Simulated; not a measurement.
# Si2O4, r2SCAN: a self-consistent calculation at fixed positions

Program: an electronic-structure code (development build), plane waves with its own PAW datasets. The cell matches entry 9007150 of the Crystallography Open Database, at 1.047 times its volume per atom.

## Input

Lengths are in Å, energies in eV and positions fractional. Keys for the starting density, mixing and convergence are left out.

```yaml
crystal:
  lattice:
    - [4.24588635, 0.0, 0.0]
    - [0.0, 4.24588635, 0.0]
    - [0.0, 0.0, 2.70744815]
  atoms:
    - { symbol: Si, position: [0.0, 0.0, 0.0] }
    - { symbol: Si, position: [0.5, 0.5, 0.5] }
    - { symbol: O, position: [0.3063, 0.3063, 0.0] }
    - { symbol: O, position: [0.1937, 0.8063, 0.5] }
    - { symbol: O, position: [0.6937, 0.6937, 0.0] }
    - { symbol: O, position: [0.8063, 0.1937, 0.5] }
kpoints:
  mp_grid: { grid: [4, 4, 7], shift: [0.0, 0.0, 0.5] }
magnetization:
  spin_polarized: false
scf:
  occupations: { method: fermi_dirac, width: 0.0185 }
  lower_state_search: "off"
hamiltonian:
  pseudopotentials: { kind: paw }
  xc: r2scan
basis:
  ecutwfc: 500
```

## Result

- Free energy: -3559.2494 eV per cell, -593.2082 eV per atom (its zero depends on the PAW datasets)
- Energy extrapolated to zero smearing: -3559.2494 eV per cell
- Valence electrons: 32
- k-points at the start of the run: 24
- Spin: not polarised

Electrons near each atom are the smooth valence density's integral over a sphere (radii in Å: Si 1.40, O 0.95). The spheres may overlap, only waves up to 11 Å⁻¹ are summed, and the values aren't ionic charges.

| Atom | Electrons |
|---|---|
| Si 1 | 6.02 |
| Si 2 | 6.02 |
| O 3 | 5.99 |
| O 4 | 5.99 |
| O 5 | 5.99 |
| O 6 | 5.99 |

Long-wave Fourier components of the smooth valence density, as its integral over the cell times exp(-iG·r), in electrons:

| h k l | d, Å | Re | Im |
|---|---|---|---|
| 1 1 0 | 3.002 | 3.84 | 0.00 |
| 1 -1 0 | 3.002 | 3.84 | 0.00 |
| 0 1 1 | 2.283 | -4.55 | 0.00 |
| 0 1 -1 | 2.283 | -4.55 | 0.00 |
| 1 0 1 | 2.283 | -4.55 | 0.00 |
| 1 0 -1 | 2.283 | -4.55 | 0.00 |
| 0 2 0 | 2.123 | -9.74 | 0.00 |
| 2 0 0 | 2.123 | -9.74 | 0.00 |
| 1 1 1 | 2.011 | -11.0 | 0.00 |
| 1 1 -1 | 2.011 | -11.0 | 0.00 |
| 1 -1 1 | 2.011 | 11.0 | 0.00 |
| 1 -1 -1 | 2.011 | 11.0 | 0.00 |
| 1 2 0 | 1.899 | 7.08 | 0.00 |
| 1 -2 0 | 1.899 | -7.08 | 0.00 |

This state isn't known to be the ground state.
